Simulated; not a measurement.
# Sn4Ca3Sr4, BLYP: a self-consistent calculation at fixed positions

Program: an electronic-structure code (development build), plane waves with its own PAW datasets. The cell is a crystal's, with a point defect. It was generated, and needn't be a real material.

## Input

Lengths are in Å, energies in eV and positions fractional. Keys for the starting density, mixing and convergence are left out.

```yaml
crystal:
  lattice:
    - [8.287494, -0.007004, 0.003482]
    - [-0.004298, 5.186157, -0.042157]
    - [0.004005, -0.079003, 9.64936]
  atoms:
    - { symbol: Sn, position: [0.258493, 0.253077, 0.391367] }
    - { symbol: Sn, position: [0.233585, 0.765619, 0.889965] }
    - { symbol: Sn, position: [0.758166, 0.258202, 0.107301] }
    - { symbol: Sn, position: [0.745418, 0.7514, 0.606297] }
    - { symbol: Ca, position: [0.147089, 0.247241, 0.065667] }
    - { symbol: Ca, position: [0.646623, 0.258279, 0.424881] }
    - { symbol: Ca, position: [0.844674, 0.746936, 0.923623] }
    - { symbol: Sr, position: [0.018055, 0.247616, 0.676254] }
    - { symbol: Sr, position: [0.471178, 0.747702, 0.174582] }
    - { symbol: Sr, position: [0.518787, 0.258791, 0.814673] }
    - { symbol: Sr, position: [0.972377, 0.758173, 0.308732] }
kpoints:
  mp_grid: { grid: [2, 4, 2], shift: [0.0, 0.0, 0.0] }
magnetization:
  spin_polarized: false
scf:
  occupations: { method: fermi_dirac }
  lower_state_search: "off"
hamiltonian:
  pseudopotentials: { kind: paw }
  xc: blyp
basis:
  ecutwfc: 420
```

## Result

- Free energy: -43863.3586 eV per cell, -3987.5781 eV per atom (its zero depends on the PAW datasets)
- Energy extrapolated to zero smearing: -43863.2147 eV per cell
- Valence electrons: 126
- k-points at the start of the run: 12
- Spin: not polarised

Electrons near each atom are the smooth valence density's integral over a sphere (radii in Å: Sn 1.40, Ca 1.40, Sr 1.40). The spheres may overlap, only waves up to 11 Å⁻¹ are summed, and the values aren't ionic charges.

| Atom | Electrons |
|---|---|
| Sn 1 | 12.26 |
| Sn 2 | 12.34 |
| Sn 3 | 12.38 |
| Sn 4 | 12.34 |
| Ca 5 | 8.47 |
| Ca 6 | 8.44 |
| Ca 7 | 8.46 |
| Sr 8 | 8.00 |
| Sr 9 | 8.00 |
| Sr 10 | 7.98 |
| Sr 11 | 8.00 |

Long-wave Fourier components of the smooth valence density, as its integral over the cell times exp(-iG·r), in electrons:

| h k l | d, Å | Re | Im |
|---|---|---|---|
| 0 0 1 | 9.648 | 8.70 | -3.70 |
| 1 0 0 | 8.287 | 5.99 | 7.44 |
| 1 0 1 | 6.289 | -0.24 | -3.72 |
| 1 0 -1 | 6.284 | 5.33 | -8.76 |
| 0 1 0 | 5.186 | -0.02 | -7.75 |
| 0 0 2 | 4.824 | 5.32 | 5.31 |
| 0 1 -1 | 4.599 | 13.3 | 6.21 |
| 0 1 1 | 4.537 | -12.4 | 7.78 |
| 1 -1 0 | 4.399 | 7.14 | -6.65 |
| 1 1 0 | 4.393 | -4.74 | 3.03 |
| 1 0 2 | 4.171 | 26.9 | -0.14 |
| 1 0 -2 | 4.168 | -22.3 | 6.55 |
| 2 0 0 | 4.144 | -23.8 | -5.99 |
| 1 -1 1 | 4.025 | -16.1 | 4.88 |

This state isn't known to be the ground state.
